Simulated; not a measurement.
# LiFeO2, a composed functional: a self-consistent calculation at fixed positions

Program: an electronic-structure code (development build), plane waves with its own PAW datasets. The cell is a known structure type with other elements put in, at an estimated volume. It was generated, and needn't be a real material.

## Input

Lengths are in Å, energies in eV and positions fractional. Keys for the starting density, mixing and convergence are left out.

```yaml
crystal:
  lattice:
    - [1.370716, 2.37415, 0.0]
    - [-1.370716, 2.37415, 0.0]
    - [0.0, -1.582763, 4.639055]
  atoms:
    - { symbol: Li, position: [0.0, 0.0, 0.0] }
    - { symbol: Fe, position: [0.5, 0.5, 0.5] }
    - { symbol: O, position: [0.2375, 0.2375, 0.7125] }
    - { symbol: O, position: [0.7625, 0.7625, 0.2875] }
kpoints:
  mp_grid: { grid: [5, 5, 3], shift: [0, 0, 0] }
magnetization:
  spin_polarized: false
scf:
  occupations: { method: fermi_dirac, width: 0.1147 }
hamiltonian:
  pseudopotentials: { kind: paw }
  xc:
    exchange: pbe
    correlation: pbe
    exx: { coeff: 0.358, omega: 0.262 }
basis:
  ecutwfc: 420
```

## Result

The hybrid ran on the mesh above. Its free energy and density were then corrected to a 8×8×4 mesh, by adding the change that a PBE run showed between the two meshes.

- Free energy: -5817.8388 eV per cell, -1454.4597 eV per atom (its zero depends on the PAW datasets)
- Valence electrons: 31
- k-points at the start of the run: 24
- Spin: not polarised

Electrons near each atom are the smooth valence density's integral over a sphere (radii in Å: Li 1.40, Fe 1.40, O 0.95). The spheres may overlap, only waves up to 11 Å⁻¹ are summed, and the values aren't ionic charges.

| Atom | Electrons |
|---|---|
| Li 1 | 3.62 |
| Fe 2 | 17.71 |
| O 3 | 5.91 |
| O 4 | 5.91 |

Long-wave Fourier components of the smooth valence density, as its integral over the cell times exp(-iG·r), in electrons:

| h k l | d, Å | Re | Im |
|---|---|---|---|
| 0 0 1 | 4.639 | -13.7 | 0.00 |
| 1 1 -1 | 2.340 | -7.39 | 0.00 |
| 0 1 0 | 2.340 | -7.39 | 0.00 |
| 1 0 0 | 2.340 | -7.39 | 0.00 |
| 0 0 2 | 2.320 | 4.68 | 0.00 |
| 0 1 -1 | 2.247 | 3.92 | 0.00 |
| 1 0 -1 | 2.247 | 3.92 | 0.00 |
| 1 1 0 | 2.247 | 3.92 | 0.00 |
| 1 1 -2 | 1.961 | 15.4 | 0.00 |
| 0 1 1 | 1.961 | 15.4 | 0.00 |
| 1 0 1 | 1.961 | 15.4 | 0.00 |
| 0 1 -2 | 1.806 | -4.20 | 0.00 |
| 1 0 -2 | 1.806 | -4.20 | 0.00 |
| 1 1 1 | 1.806 | -4.20 | 0.00 |

This state isn't known to be the ground state.
